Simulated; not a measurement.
# O2Hg2Lu2S4Rb2, a composed functional: a self-consistent calculation at fixed positions

Program: an electronic-structure code (development build), plane waves with its own PAW datasets. The cell is a stack of two films. It was generated, and needn't be a real material.

## Input

Lengths are in Å, energies in eV and positions fractional. Keys for the starting density, mixing and convergence are left out.

```yaml
crystal:
  lattice:
    - [3.67549, 0.013677, 0.013966]
    - [1.850355, 3.352951, 0.007509]
    - [0.088463, 0.003614, 23.863204]
  atoms:
    - { symbol: O, position: [0.315989, 0.034252, 0.036885] }
    - { symbol: O, position: [0.606767, 0.445752, 0.153548] }
    - { symbol: Hg, position: [0.907279, 0.838039, 0.073151] }
    - { symbol: Hg, position: [0.19244, 0.259824, 0.190734] }
    - { symbol: Lu, position: [0.896891, 0.67583, 0.376213] }
    - { symbol: Lu, position: [0.570432, 0.354856, 0.740131] }
    - { symbol: S, position: [0.586314, 0.356207, 0.44887] }
    - { symbol: S, position: [0.249448, 0.999061, 0.817886] }
    - { symbol: S, position: [0.274635, 0.984303, 0.303175] }
    - { symbol: S, position: [0.91539, 0.682698, 0.674148] }
    - { symbol: Rb, position: [0.231997, 0.01595, 0.56154] }
    - { symbol: Rb, position: [0.923423, 0.66601, 0.925591] }
kpoints:
  mp_grid: { grid: [6, 5, 1], shift: [0.0, 0.5, 0.5] }
magnetization:
  spin_polarized: false
scf:
  occupations: { method: fermi_dirac, width: 0.039 }
  lower_state_search: "off"
hamiltonian:
  pseudopotentials: { kind: paw }
  xc: { exchange: r2scan, correlation: pbesol }
basis:
  ecutwfc: 500
```

## Result

- Free energy: -68549.0245 eV per cell, -5712.4187 eV per atom (its zero depends on the PAW datasets)
- Energy extrapolated to zero smearing: -68549.0228 eV per cell
- Valence electrons: 144
- k-points at the start of the run: 16
- Spin: not polarised

Electrons near each atom are the smooth valence density's integral over a sphere (radii in Å: O 0.95, Hg 1.40, Lu 1.40, S 1.32, Rb 1.40). The spheres may overlap, only waves up to 11 Å⁻¹ are summed, and the values aren't ionic charges.

| Atom | Electrons |
|---|---|
| O 1 | 5.56 |
| O 2 | 5.55 |
| Hg 3 | 18.48 |
| Hg 4 | 18.50 |
| Lu 5 | 22.74 |
| Lu 6 | 22.75 |
| S 7 | 5.39 |
| S 8 | 5.35 |
| S 9 | 5.33 |
| S 10 | 5.46 |
| Rb 11 | 7.47 |
| Rb 12 | 7.46 |

Long-wave Fourier components of the smooth valence density, as its integral over the cell times exp(-iG·r), in electrons:

| h k l | d, Å | Re | Im |
|---|---|---|---|
| 0 0 1 | 23.863 | 6.87 | -15.7 |
| 0 0 2 | 11.931 | -19.0 | -7.86 |
| 0 0 3 | 7.954 | 5.92 | -44.2 |
| 0 0 4 | 5.966 | -6.30 | 5.12 |
| 0 0 5 | 4.772 | 10.8 | 27.2 |
| 0 0 6 | 3.977 | -19.6 | -40.6 |
| 0 0 7 | 3.409 | -18.2 | -17.9 |
| 0 1 0 | 3.346 | -7.45 | 1.65 |
| 0 1 1 | 3.314 | 22.7 | -7.10 |
| 0 1 -1 | 3.313 | -1.10 | 2.82 |
| 1 1 0 | 3.232 | -15.1 | 14.5 |
| 0 1 2 | 3.222 | -1.65 | 18.1 |
| 0 1 -2 | 3.221 | 37.6 | 39.1 |
| 1 0 0 | 3.211 | 12.3 | 6.58 |

This state isn't known to be the ground state.
